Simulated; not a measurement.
# Ir4Ce2Sn4, PBE: a self-consistent calculation at fixed positions

Program: an electronic-structure code (development build), plane waves with its own PAW datasets. The cell is strained, with displaced atoms. It was generated, and needn't be a real material.

## Input

Lengths are in Å, energies in eV and positions fractional. Keys for the starting density, mixing and convergence are left out.

```yaml
crystal:
  lattice:
    - [4.507767, -0.039363, 0.098673]
    - [-0.039363, 4.532076, 0.143679]
    - [0.220287, 0.320762, 10.166607]
  atoms:
    - { symbol: Ir, position: [0.960176, 0.481847, 0.657281] }
    - { symbol: Ir, position: [0.501116, 0.05431, 0.372557] }
    - { symbol: Ce, position: [0.92282, 0.577991, 0.282325] }
    - { symbol: Ce, position: [0.526425, 0.025066, 0.751886] }
    - { symbol: Sn, position: [0.935418, 0.037409, 0.509859] }
    - { symbol: Sn, position: [0.511172, 0.477521, 0.517749] }
    - { symbol: Ir, position: [0.015576, 0.965607, 0.001249] }
    - { symbol: Ir, position: [0.545765, 0.51546, 0.002822] }
    - { symbol: Sn, position: [0.978259, 0.500855, 0.90561] }
    - { symbol: Sn, position: [0.542639, 0.011827, 0.138961] }
kpoints:
  mp_grid: { grid: [4, 4, 2], shift: [0.5, 0.0, 0.0] }
magnetization:
  spin_polarized: true
scf:
  occupations: { method: fermi_dirac }
hamiltonian:
  pseudopotentials: { kind: paw }
  xc: pbe
basis:
  ecutwfc: 420
```

## Result

- Free energy: -84989.1182 eV per cell, -8498.9118 eV per atom (its zero depends on the PAW datasets)
- Energy extrapolated to zero smearing: -84988.8898 eV per cell
- Valence electrons: 148
- k-points at the start of the run: 16
- Spin: collinear
- Total spin moment of the cell: about 1.3 μB

Electrons near each atom are the smooth valence density's integral over a sphere (radii in Å: Ir 1.40, Ce 1.40, Sn 1.40). The spheres may overlap, only waves up to 11 Å⁻¹ are summed, and the values aren't ionic charges. The spin moments are the program's own, from other spheres that don't overlap.

| Atom | Electrons | Spin moment, μB |
|---|---|---|
| Ir 1 | 16.19 | -0.02 |
| Ir 2 | 16.33 | -0.01 |
| Ce 3 | 9.37 | 0.60 |
| Ce 4 | 9.34 | 0.57 |
| Sn 5 | 12.67 | 0.00 |
| Sn 6 | 12.69 | 0.00 |
| Ir 7 | 16.18 | 0.00 |
| Ir 8 | 16.34 | 0.00 |
| Sn 9 | 13.26 | 0.00 |
| Sn 10 | 12.76 | 0.00 |

Long-wave Fourier components of the smooth valence density, as its integral over the cell times exp(-iG·r), in electrons:

| h k l | d, Å | Re | Im |
|---|---|---|---|
| 0 0 1 | 10.144 | 3.24 | 1.26 |
| 0 0 2 | 5.072 | 30.5 | -0.61 |
| 0 1 0 | 4.525 | -0.36 | -4.22 |
| 1 0 0 | 4.504 | -1.28 | 20.0 |
| 0 1 1 | 4.234 | 0.19 | -9.83 |
| 1 0 1 | 4.186 | 4.58 | 17.5 |
| 1 0 -1 | 4.050 | 3.56 | -21.2 |
| 0 1 -1 | 4.037 | -4.26 | 30.5 |
| 0 1 2 | 3.489 | -1.79 | 2.28 |
| 1 0 2 | 3.445 | 5.12 | 0.50 |
| 0 0 3 | 3.381 | 17.6 | 1.50 |
| 1 0 -2 | 3.296 | -1.50 | 3.17 |
| 0 1 -2 | 3.274 | -2.42 | -3.23 |
| 1 -1 0 | 3.224 | -9.51 | -10.7 |

This state isn't known to be the ground state. An open f shell has many self-consistent states, and a run often ends in a higher one.
